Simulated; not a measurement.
# YbF, PBE: a self-consistent calculation at fixed positions

Program: an electronic-structure code (development build), plane waves with its own PAW datasets. The cell is a known structure type with other elements put in, then strained and with its atoms displaced. It was generated, and needn't be a real material.

## Input

Lengths are in Å, energies in eV and positions fractional. Keys for the starting density, mixing and convergence are left out.

```yaml
crystal:
  lattice:
    - [0.0464, 2.558209, 2.546614]
    - [2.576627, -0.006522, 2.599536]
    - [2.558925, 2.593429, 0.011181]
  atoms:
    - { symbol: Yb, position: [0.019776, 0.989265, 0.95675] }
    - { symbol: F, position: [0.522573, 0.515791, 0.486467] }
kpoints:
  mp_grid: { grid: [6, 6, 6], shift: [0.5, 0.5, 0.5] }
magnetization:
  spin_polarized: false
scf:
  occupations: { method: fermi_dirac }
  lower_state_search: "off"
hamiltonian:
  pseudopotentials: { kind: paw }
  xc: pbe
basis:
  ecutwfc: 420
```

## Result

- Free energy: -14604.8895 eV per cell, -7302.4448 eV per atom (its zero depends on the PAW datasets)
- Energy extrapolated to zero smearing: -14604.8657 eV per cell
- Valence electrons: 31
- k-points at the start of the run: 108
- Spin: not polarised

Electrons near each atom are the smooth valence density's integral over a sphere (radii in Å: Yb 1.40, F 0.96). The spheres may overlap, only waves up to 11 Å⁻¹ are summed, and the values aren't ionic charges.

| Atom | Electrons |
|---|---|
| Yb 1 | 22.11 |
| F 2 | 6.69 |

Long-wave Fourier components of the smooth valence density, as its integral over the cell times exp(-iG·r), in electrons:

| h k l | d, Å | Re | Im |
|---|---|---|---|
| 0 1 0 | 2.990 | 11.1 | 1.65 |
| 1 1 1 | 2.980 | 10.7 | 4.35 |
| 0 0 1 | 2.962 | 10.4 | 3.95 |
| 1 0 0 | 2.908 | 10.8 | -1.25 |
| 1 0 1 | 2.579 | 19.7 | 1.91 |
| 1 1 0 | 2.567 | 19.7 | -2.03 |
| 0 1 1 | 2.544 | 18.9 | 4.85 |
| 0 1 -1 | 1.834 | 14.1 | -2.86 |
| 1 2 1 | 1.830 | 13.8 | 2.09 |
| 1 1 2 | 1.821 | 13.0 | 4.76 |
| 2 1 1 | 1.804 | 13.9 | -0.08 |
| 1 -1 0 | 1.801 | 13.9 | -2.16 |
| 1 0 -1 | 1.784 | 13.0 | -4.81 |
| 1 2 0 | 1.563 | 5.92 | 1.03 |

This state isn't known to be the ground state.
